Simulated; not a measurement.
# O4Nb2Br2, PBE: a self-consistent calculation at fixed positions

Program: an electronic-structure code (development build), plane waves with its own PAW datasets. The cell is a known structure type with other elements put in, then strained and with its atoms displaced. It was generated, and needn't be a real material.

## Input

Lengths are in Å, energies in eV and positions fractional. Keys for the starting density, mixing and convergence are left out.

```yaml
crystal:
  lattice:
    - [3.084199, -0.001674, 0.002279]
    - [-1.543549, 2.658893, 0.016855]
    - [0.008961, 0.081718, 11.784075]
  atoms:
    - { symbol: O, position: [0.33169, 0.673958, 0.081192] }
    - { symbol: O, position: [0.694976, 0.359949, 0.581933] }
    - { symbol: O, position: [0.326336, 0.652432, 0.416674] }
    - { symbol: O, position: [0.650982, 0.321851, 0.914242] }
    - { symbol: Nb, position: [0.980445, 0.989965, 0.994847] }
    - { symbol: Nb, position: [0.974564, 0.990882, 0.501649] }
    - { symbol: Br, position: [0.683475, 0.374127, 0.252947] }
    - { symbol: Br, position: [0.320391, 0.664057, 0.752582] }
kpoints:
  mp_grid: { grid: [7, 7, 2], shift: [0.0, 0.5, 0.0] }
magnetization:
  spin_polarized: false
scf:
  occupations: { method: fermi_dirac }
  lower_state_search: "off"
hamiltonian:
  pseudopotentials: { kind: paw }
  xc: pbe
basis:
  ecutwfc: 420
```

## Result

- Free energy: -16939.2115 eV per cell, -2117.4014 eV per atom (its zero depends on the PAW datasets)
- Energy extrapolated to zero smearing: -16939.1145 eV per cell
- Valence electrons: 64
- k-points at the start of the run: 50
- Spin: not polarised

Electrons near each atom are the smooth valence density's integral over a sphere (radii in Å: O 0.95, Nb 1.40, Br 1.40). The spheres may overlap, only waves up to 11 Å⁻¹ are summed, and the values aren't ionic charges.

| Atom | Electrons |
|---|---|
| O 1 | 5.78 |
| O 2 | 5.84 |
| O 3 | 5.80 |
| O 4 | 5.83 |
| Nb 5 | 12.01 |
| Nb 6 | 12.10 |
| Br 7 | 6.05 |
| Br 8 | 6.09 |

Long-wave Fourier components of the smooth valence density, as its integral over the cell times exp(-iG·r), in electrons:

| h k l | d, Å | Re | Im |
|---|---|---|---|
| 0 0 1 | 11.783 | -0.05 | 0.62 |
| 0 0 2 | 5.892 | 21.0 | 1.05 |
| 0 0 3 | 3.928 | -0.17 | 1.06 |
| 0 0 4 | 2.946 | 10.1 | -0.10 |
| 1 -1 0 | 2.669 | 1.33 | 0.68 |
| 1 0 0 | 2.666 | 1.93 | 1.67 |
| 0 1 0 | 2.658 | 0.19 | 1.19 |
| 1 -1 -1 | 2.606 | -3.34 | -0.21 |
| 1 0 1 | 2.605 | -4.11 | -0.53 |
| 0 1 1 | 2.600 | 4.55 | 0.47 |
| 1 -1 1 | 2.600 | 2.99 | -0.53 |
| 1 0 -1 | 2.596 | 2.26 | -0.96 |
| 0 1 -1 | 2.585 | -2.28 | -0.58 |
| 1 0 2 | 2.437 | 8.48 | 0.75 |

This state isn't known to be the ground state.
